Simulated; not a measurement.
# CrN, a composed functional: a self-consistent calculation at fixed positions

Program: an electronic-structure code (development build), plane waves with its own PAW datasets. The cell is a known structure type with other elements put in, at an estimated volume. It was generated, and needn't be a real material.

## Input

Lengths are in Å, energies in eV and positions fractional. Keys for the starting density, mixing and convergence are left out.

```yaml
crystal:
  lattice:
    - [0.0, 2.063372, 2.063372]
    - [2.063372, 0.0, 2.063372]
    - [2.063372, 2.063372, 0.0]
  atoms:
    - { symbol: Cr, position: [0.0, 0.0, 0.0], spin: 3.0 }
    - { symbol: "N", position: [0.5, 0.5, 0.5] }
kpoints:
  mp_grid: { grid: [5, 5, 5], shift: [0, 0, 0] }
magnetization:
  spin_polarized: true
scf:
  occupations: { method: fermi_dirac }
hamiltonian:
  pseudopotentials: { kind: paw }
  xc:
    exchange: pbe
    correlation: pbe
    exx: [{ coeff: 0.285, omega: 0.762 }, { coeff: 0.052 }]
basis:
  ecutwfc: 420
```

## Result

The hybrid ran on the mesh above. Its free energy and density were then corrected to a 7×7×7 mesh, by adding the change that a PBE run showed between the two meshes.

- Free energy: -3761.8069 eV per cell, -1880.9035 eV per atom (its zero depends on the PAW datasets)
- Valence electrons: 19
- k-points at the start of the run: 10
- Spin: collinear
- Total spin moment of the cell: about 3.0 μB

Electrons near each atom are the smooth valence density's integral over a sphere (radii in Å: Cr 1.40, N 1.02). The spheres may overlap, only waves up to 11 Å⁻¹ are summed, and the values aren't ionic charges. The spin moments are the program's own, from other spheres that don't overlap.

| Atom | Electrons | Spin moment, μB |
|---|---|---|
| Cr 1 | 14.08 | 2.46 |
| N 2 | 5.11 | 0.03 |

Long-wave Fourier components of the smooth valence density, as its integral over the cell times exp(-iG·r), in electrons:

| h k l | d, Å | Re | Im |
|---|---|---|---|
| 0 0 1 | 2.383 | 5.12 | 0.00 |
| 0 1 0 | 2.383 | 5.12 | 0.00 |
| 1 0 0 | 2.383 | 5.12 | 0.00 |
| 1 1 1 | 2.383 | 5.12 | 0.00 |
| 0 1 1 | 2.063 | 9.06 | 0.00 |
| 1 0 1 | 2.063 | 9.06 | 0.00 |
| 1 1 0 | 2.063 | 9.06 | 0.00 |
| 0 1 -1 | 1.459 | 5.23 | 0.00 |
| 1 0 -1 | 1.459 | 5.23 | 0.00 |
| 1 1 2 | 1.459 | 5.23 | 0.00 |
| 1 -1 0 | 1.459 | 5.23 | 0.00 |
| 1 2 1 | 1.459 | 5.23 | 0.00 |
| 2 1 1 | 1.459 | 5.23 | 0.00 |
| 0 1 2 | 1.244 | 2.58 | 0.00 |

This state isn't known to be the ground state.
